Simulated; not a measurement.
# Br4S2I2Pd, PBE: a self-consistent calculation at fixed positions

Program: an electronic-structure code (development build), plane waves with its own PAW datasets. The cell is a known structure type with other elements put in, at an estimated volume. It was generated, and needn't be a real material.

## Input

Lengths are in Å, energies in eV and positions fractional. Keys for the starting density, mixing and convergence are left out.

```yaml
crystal:
  lattice:
    - [-3.995649, 3.995649, 4.286893]
    - [3.995649, -3.995649, 4.286893]
    - [3.995649, 3.995649, -4.286893]
  atoms:
    - { symbol: Br, position: [0.2043, 0.2043, 0.4086] }
    - { symbol: Br, position: [0.2043, 0.7957, 0.0] }
    - { symbol: Br, position: [0.7957, 0.7957, 0.5914] }
    - { symbol: Br, position: [0.7957, 0.2043, 0.0] }
    - { symbol: S, position: [0.25, 0.75, 0.5] }
    - { symbol: S, position: [0.75, 0.25, 0.5] }
    - { symbol: I, position: [0.3473, 0.3473, 0.0] }
    - { symbol: I, position: [0.6527, 0.6527, 0.0] }
    - { symbol: Pd, position: [0.0, 0.0, 0.0] }
kpoints:
  mp_grid: { grid: [3, 3, 3], shift: [0.5, 0.5, 0.5] }
magnetization:
  spin_polarized: false
scf:
  occupations: { method: fermi_dirac, width: 0.0447 }
  lower_state_search: "off"
hamiltonian:
  pseudopotentials: { kind: paw }
  xc: pbe
basis:
  ecutwfc: 420
```

## Result

- Free energy: -34929.4102 eV per cell, -3881.0456 eV per atom (its zero depends on the PAW datasets)
- Energy extrapolated to zero smearing: -34929.3438 eV per cell
- Valence electrons: 92
- k-points at the start of the run: 6
- Spin: not polarised

Electrons near each atom are the smooth valence density's integral over a sphere (radii in Å: Br 1.40, S 1.32, I 1.40, Pd 1.40). The spheres may overlap, only waves up to 11 Å⁻¹ are summed, and the values aren't ionic charges.

| Atom | Electrons |
|---|---|
| Br 1 | 6.04 |
| Br 2 | 6.04 |
| Br 3 | 6.04 |
| Br 4 | 6.04 |
| S 5 | 4.71 |
| S 6 | 4.71 |
| I 7 | 15.02 |
| I 8 | 15.02 |
| Pd 9 | 17.73 |

Long-wave Fourier components of the smooth valence density, as its integral over the cell times exp(-iG·r), in electrons:

| h k l | d, Å | Re | Im |
|---|---|---|---|
| 0 1 0 | 5.846 | 5.41 | 0.00 |
| 0 1 -1 | 5.846 | 5.41 | 0.00 |
| 1 0 0 | 5.846 | 5.41 | 0.00 |
| 1 0 -1 | 5.846 | 5.41 | 0.00 |
| 0 0 1 | 5.651 | 36.4 | 0.00 |
| 1 -1 0 | 5.651 | 36.4 | 0.00 |
| 1 1 -1 | 4.287 | 15.4 | 0.00 |
| 1 -1 1 | 3.996 | 31.5 | 0.00 |
| 1 -1 -1 | 3.996 | 31.5 | 0.00 |
| 0 2 -1 | 3.415 | 12.2 | 0.00 |
| 1 1 0 | 3.415 | 12.2 | 0.00 |
| 1 1 -2 | 3.415 | 12.2 | 0.00 |
| 2 0 -1 | 3.415 | 12.2 | 0.00 |
| 0 1 1 | 3.299 | -3.24 | 0.00 |

This state isn't known to be the ground state.
